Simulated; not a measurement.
# CBr2H2, r2SCAN: a self-consistent calculation at fixed positions

Program: an electronic-structure code (development build), plane waves with its own PAW datasets. The system is an isolated atom, molecule or cluster in a periodic box.

## Input

Lengths are in Å, energies in eV and positions fractional. Keys for the starting density, mixing and convergence are left out.

```yaml
crystal:
  lattice:
    - [14.242593, 0.0, 0.0]
    - [0.0, 13.100122, 0.0]
    - [0.0, 0.0, 13.869278]
  atoms:
    - { symbol: C, position: [0.467329406, 0.509904167, 0.460577789] }
    - { symbol: Br, position: [0.596809014, 0.542574225, 0.479207435] }
    - { symbol: H, position: [0.458332, 0.438353558, 0.435363582] }
    - { symbol: H, position: [0.43629583, 0.561646442, 0.414043553] }
    - { symbol: Br, position: [0.403190986, 0.526388294, 0.585956447] }
kpoints:
  mp_grid: { grid: [1, 1, 1], shift: [0.0, 0.0, 0.0] }
magnetization:
  spin_polarized: false
scf:
  occupations: { method: fixed }
  lower_state_search: "off"
hamiltonian:
  pseudopotentials: { kind: paw }
  xc: r2scan
basis:
  ecutwfc: 500
```

## Result

- Free energy: -5869.2454 eV per cell, -1173.8491 eV per atom (its zero depends on the PAW datasets)
- Valence electrons: 20
- k-points at the start of the run: 1
- Spin: not polarised

Electrons near each atom are the smooth valence density's integral over a sphere (radii in Å: C 1.06, Br 1.40, H 0.66). The spheres may overlap, only waves up to 11 Å⁻¹ are summed, and the values aren't ionic charges.

| Atom | Electrons |
|---|---|
| C 1 | 4.36 |
| Br 2 | 6.22 |
| H 3 | 0.99 |
| H 4 | 0.95 |
| Br 5 | 6.15 |

Long-wave Fourier components of the smooth valence density, as its integral over the cell times exp(-iG·r), in electrons:

| h k l | d, Å | Re | Im |
|---|---|---|---|
| 1 0 0 | 14.243 | -16.7 | -1.37 |
| 0 0 1 | 13.869 | -17.9 | 0.86 |
| 0 1 0 | 13.100 | -18.7 | 3.13 |
| 1 0 1 | 9.936 | 16.9 | 0.37 |
| 1 0 -1 | 9.936 | 13.0 | 1.21 |
| 1 1 0 | 9.642 | 15.3 | -1.14 |
| 1 -1 0 | 9.642 | 15.9 | 3.88 |
| 0 1 1 | 9.524 | 16.5 | -3.63 |
| 0 1 -1 | 9.524 | 17.0 | -2.00 |
| 1 1 1 | 7.917 | -15.3 | 2.20 |
| 1 1 -1 | 7.917 | -12.0 | 0.66 |
| 1 -1 1 | 7.917 | -16.3 | -3.06 |
| 1 -1 -1 | 7.917 | -12.3 | -3.09 |
| 2 0 0 | 7.121 | 8.81 | 2.39 |

This state isn't known to be the ground state.
